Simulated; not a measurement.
# Pd2Cl4NiMn3N, a composed functional +U: a self-consistent calculation at fixed positions

Program: an electronic-structure code (development build), plane waves with its own PAW datasets. The cell is a stack of two films. It was generated, and needn't be a real material.

## Input

Lengths are in Å, energies in eV and positions fractional. Keys for the starting density, mixing and convergence are left out.

```yaml
crystal:
  lattice:
    - [3.679093, -0.006717, -0.022107]
    - [-0.006304, 3.455601, 0.003022]
    - [-0.085165, 0.012402, 14.151223]
  atoms:
    - { symbol: Pd, position: [0.040075, 0.954788, 0.175348], spin: 1.0 }
    - { symbol: Pd, position: [0.557301, 0.453309, 0.517382], spin: 1.0 }
    - { symbol: Cl, position: [0.191365, 0.444961, 0.266482] }
    - { symbol: Cl, position: [0.306943, 0.941969, 0.607794] }
    - { symbol: Cl, position: [0.691822, 0.922386, 0.431877] }
    - { symbol: Cl, position: [0.818232, 0.45551, 0.078632] }
    - { symbol: Ni, position: [0.260843, 0.848187, 0.760198], spin: 2.0 }
    - { symbol: Mn, position: [0.211174, 0.308232, 0.91118], spin: 4.5 }
    - { symbol: Mn, position: [0.765331, 0.851947, 0.898608], spin: 4.5 }
    - { symbol: Mn, position: [0.737219, 0.342737, 0.765207], spin: 4.5 }
    - { symbol: "N", position: [0.764778, 0.353088, 0.912485] }
kpoints:
  mp_grid: { grid: [5, 5, 2], shift: [0.0, 0.0, 0.5] }
magnetization:
  spin_polarized: true
scf:
  occupations: { method: methfessel_paxton, width: 0.213 }
hamiltonian:
  pseudopotentials: { kind: paw }
  xc: { exchange: r2scan, correlation: pbesol }
  hubbard:
    projectors: atomic
    sites:
      - { species: Mn, l: d, u_eff: 1.96 }
      - { species: Ni, l: d, u_eff: 2.19 }
      - { species: Pd, l: d, u_eff: 0.78 }
basis:
  ecutwfc: 500
```

## Result

- Free energy: -36289.8209 eV per cell, -3299.0746 eV per atom (its zero depends on the PAW datasets)
- Energy extrapolated to zero smearing: -36289.8202 eV per cell
- Valence electrons: 132
- k-points at the start of the run: 25
- Spin: collinear
- Total spin moment of the cell: about 5.2 μB

Electrons near each atom are the smooth valence density's integral over a sphere (radii in Å: Pd 1.40, Cl 1.28, Ni 1.38, Mn 1.40, N 1.02). The spheres may overlap, only waves up to 11 Å⁻¹ are summed, and the values aren't ionic charges. The spin moments are the program's own, from other spheres that don't overlap.

| Atom | Electrons | Spin moment, μB |
|---|---|---|
| Pd 1 | 17.53 | -0.04 |
| Pd 2 | 17.70 | 0.22 |
| Cl 3 | 6.41 | -0.01 |
| Cl 4 | 6.43 | 0.05 |
| Cl 5 | 6.54 | 0.04 |
| Cl 6 | 6.37 | 0.01 |
| Ni 7 | 17.96 | 0.18 |
| Mn 8 | 15.50 | 2.86 |
| Mn 9 | 15.93 | -2.75 |
| Mn 10 | 14.38 | 3.81 |
| N 11 | 5.69 | -0.02 |

Long-wave Fourier components of the smooth valence density, as its integral over the cell times exp(-iG·r), in electrons:

| h k l | d, Å | Re | Im |
|---|---|---|---|
| 0 0 1 | 14.150 | 15.2 | 29.1 |
| 0 0 2 | 7.075 | -9.19 | 12.7 |
| 0 0 3 | 4.717 | -38.5 | 7.64 |
| 1 0 0 | 3.679 | 3.08 | 2.04 |
| 1 0 -1 | 3.571 | 25.9 | 15.2 |
| 1 0 1 | 3.550 | 24.3 | -14.4 |
| 0 0 4 | 3.538 | 11.6 | 13.9 |
| 0 1 0 | 3.456 | 2.37 | -1.13 |
| 0 1 1 | 3.358 | 9.02 | -5.41 |
| 0 1 -1 | 3.356 | 7.61 | -0.08 |
| 1 0 -2 | 3.280 | -8.03 | 21.3 |
| 1 0 2 | 3.248 | -24.8 | 12.3 |
| 0 1 2 | 3.107 | -11.9 | -13.8 |
| 0 1 -2 | 3.103 | -21.6 | -4.35 |

This state isn't known to be the ground state.
